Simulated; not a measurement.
# Cs2Gd2Hg2Se5Ag, PBE: a self-consistent calculation at fixed positions

Program: an electronic-structure code (development build), plane waves with its own PAW datasets. The cell is a crystal's, with a point defect. It was generated, and needn't be a real material.

## Input

Lengths are in Å, energies in eV and positions fractional. Keys for the starting density, mixing and convergence are left out.

```yaml
crystal:
  lattice:
    - [4.295402, -0.050252, 0.035314]
    - [2.240989, -7.650905, 0.040024]
    - [-0.091781, 0.031314, -11.007196]
  atoms:
    - { symbol: Cs, position: [0.803665, 0.548312, 0.783232] }
    - { symbol: Cs, position: [0.298396, 0.48747, 0.25065] }
    - { symbol: Gd, position: [0.063739, 0.982745, 0.994016] }
    - { symbol: Gd, position: [0.953868, 0.008308, 0.491792] }
    - { symbol: Hg, position: [0.471134, 0.123309, 0.766408] }
    - { symbol: Hg, position: [0.595805, 0.868302, 0.232309] }
    - { symbol: Se, position: [0.34571, 0.260088, 0.950143] }
    - { symbol: Se, position: [0.634123, 0.729824, 0.457192] }
    - { symbol: Se, position: [0.63722, 0.757406, 0.047297] }
    - { symbol: Se, position: [0.455993, 0.221757, 0.559264] }
    - { symbol: Ag, position: [0.022967, 0.866365, 0.762789] }
    - { symbol: Se, position: [0.973063, 0.077603, 0.247788] }
kpoints:
  mp_grid: { grid: [5, 3, 2], shift: [0.0, 0.0, 0.5] }
magnetization:
  spin_polarized: false
scf:
  occupations: { method: fermi_dirac }
  lower_state_search: "off"
hamiltonian:
  pseudopotentials: { kind: paw }
  xc: pbe
basis:
  ecutwfc: 420
```

## Result

- Free energy: -92562.9227 eV per cell, -7713.5769 eV per atom (its zero depends on the PAW datasets)
- Energy extrapolated to zero smearing: -92562.0338 eV per cell
- Valence electrons: 193
- k-points at the start of the run: 15
- Spin: not polarised

Electrons near each atom are the smooth valence density's integral over a sphere (radii in Å: Cs 1.40, Gd 1.40, Hg 1.40, Se 1.40, Ag 1.40). The spheres may overlap, only waves up to 11 Å⁻¹ are summed, and the values aren't ionic charges.

| Atom | Electrons |
|---|---|
| Cs 1 | 6.72 |
| Cs 2 | 6.70 |
| Gd 3 | 15.93 |
| Gd 4 | 15.97 |
| Hg 5 | 18.88 |
| Hg 6 | 18.91 |
| Se 7 | 15.25 |
| Se 8 | 14.97 |
| Se 9 | 15.48 |
| Se 10 | 15.28 |
| Ag 11 | 18.16 |
| Se 12 | 15.15 |

Long-wave Fourier components of the smooth valence density, as its integral over the cell times exp(-iG·r), in electrons:

| h k l | d, Å | Re | Im |
|---|---|---|---|
| 0 0 1 | 11.006 | 7.60 | 4.15 |
| 0 1 0 | 7.624 | 69.1 | 9.51 |
| 0 1 -1 | 6.283 | -19.4 | 3.00 |
| 0 1 1 | 6.251 | 22.5 | 3.88 |
| 0 0 2 | 5.503 | -0.41 | 5.33 |
| 0 1 -2 | 4.474 | -8.41 | -2.40 |
| 0 1 2 | 4.450 | -5.12 | -5.65 |
| 1 1 0 | 4.159 | -14.9 | 12.8 |
| 1 0 0 | 4.108 | -12.0 | 9.82 |
| 1 1 -1 | 3.913 | 19.7 | -5.26 |
| 1 1 1 | 3.868 | -36.2 | -10.0 |
| 1 0 -1 | 3.867 | -13.8 | -14.1 |
| 1 0 1 | 3.831 | 19.9 | -13.3 |
| 0 2 0 | 3.812 | -11.5 | -1.00 |

This state isn't known to be the ground state.
